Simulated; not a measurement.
# B2S2Zr2, PBE: a self-consistent calculation at fixed positions

Program: an electronic-structure code (development build), plane waves with its own PAW datasets. The cell is a known structure type with other elements put in, at an estimated volume. It was generated, and needn't be a real material.

## Input

Lengths are in Å, energies in eV and positions fractional. Keys for the starting density, mixing and convergence are left out.

```yaml
crystal:
  lattice:
    - [3.356735, 0.0, 0.0]
    - [0.0, 3.356735, 0.0]
    - [0.0, 0.0, 7.630662]
  atoms:
    - { symbol: B, position: [0.0, 0.0, 0.0] }
    - { symbol: B, position: [0.5, 0.5, 0.0] }
    - { symbol: S, position: [0.0, 0.5, 0.622] }
    - { symbol: S, position: [0.5, 0.0, 0.378] }
    - { symbol: Zr, position: [0.0, 0.5, 0.271] }
    - { symbol: Zr, position: [0.5, 0.0, 0.729] }
kpoints:
  mp_grid: { grid: [5, 5, 3], shift: [0.5, 0.5, 0.0] }
magnetization:
  spin_polarized: false
scf:
  occupations: { method: fermi_dirac }
  lower_state_search: "off"
hamiltonian:
  pseudopotentials: { kind: paw }
  xc: pbe
basis:
  ecutwfc: 420
```

## Result

- Free energy: -10486.8896 eV per cell, -1747.8149 eV per atom (its zero depends on the PAW datasets)
- Energy extrapolated to zero smearing: -10486.8509 eV per cell
- Valence electrons: 42
- k-points at the start of the run: 12
- Spin: not polarised

Electrons near each atom are the smooth valence density's integral over a sphere (radii in Å: B 1.15, S 1.32, Zr 1.40). The spheres may overlap, only waves up to 11 Å⁻¹ are summed, and the values aren't ionic charges.

| Atom | Electrons |
|---|---|
| B 1 | 2.39 |
| B 2 | 2.39 |
| S 3 | 5.71 |
| S 4 | 5.71 |
| Zr 5 | 10.28 |
| Zr 6 | 10.28 |

Long-wave Fourier components of the smooth valence density, as its integral over the cell times exp(-iG·r), in electrons:

| h k l | d, Å | Re | Im |
|---|---|---|---|
| 0 0 1 | 7.631 | -5.00 | 0.00 |
| 0 0 2 | 3.815 | -10.7 | 0.00 |
| 0 1 1 | 3.073 | 0.00 | 8.22 |
| 0 1 -1 | 3.073 | 0.00 | -8.22 |
| 1 0 1 | 3.073 | 0.00 | -8.22 |
| 1 0 -1 | 3.073 | 0.00 | 8.22 |
| 0 0 3 | 2.544 | 7.90 | 0.00 |
| 0 1 2 | 2.520 | 0.00 | 1.21 |
| 0 1 -2 | 2.520 | 0.00 | -1.21 |
| 1 0 2 | 2.520 | 0.00 | -1.21 |
| 1 0 -2 | 2.520 | 0.00 | 1.21 |
| 1 1 0 | 2.374 | -10.1 | 0.00 |
| 1 -1 0 | 2.374 | -10.1 | 0.00 |
| 1 1 1 | 2.267 | 4.43 | 0.00 |

This state isn't known to be the ground state.
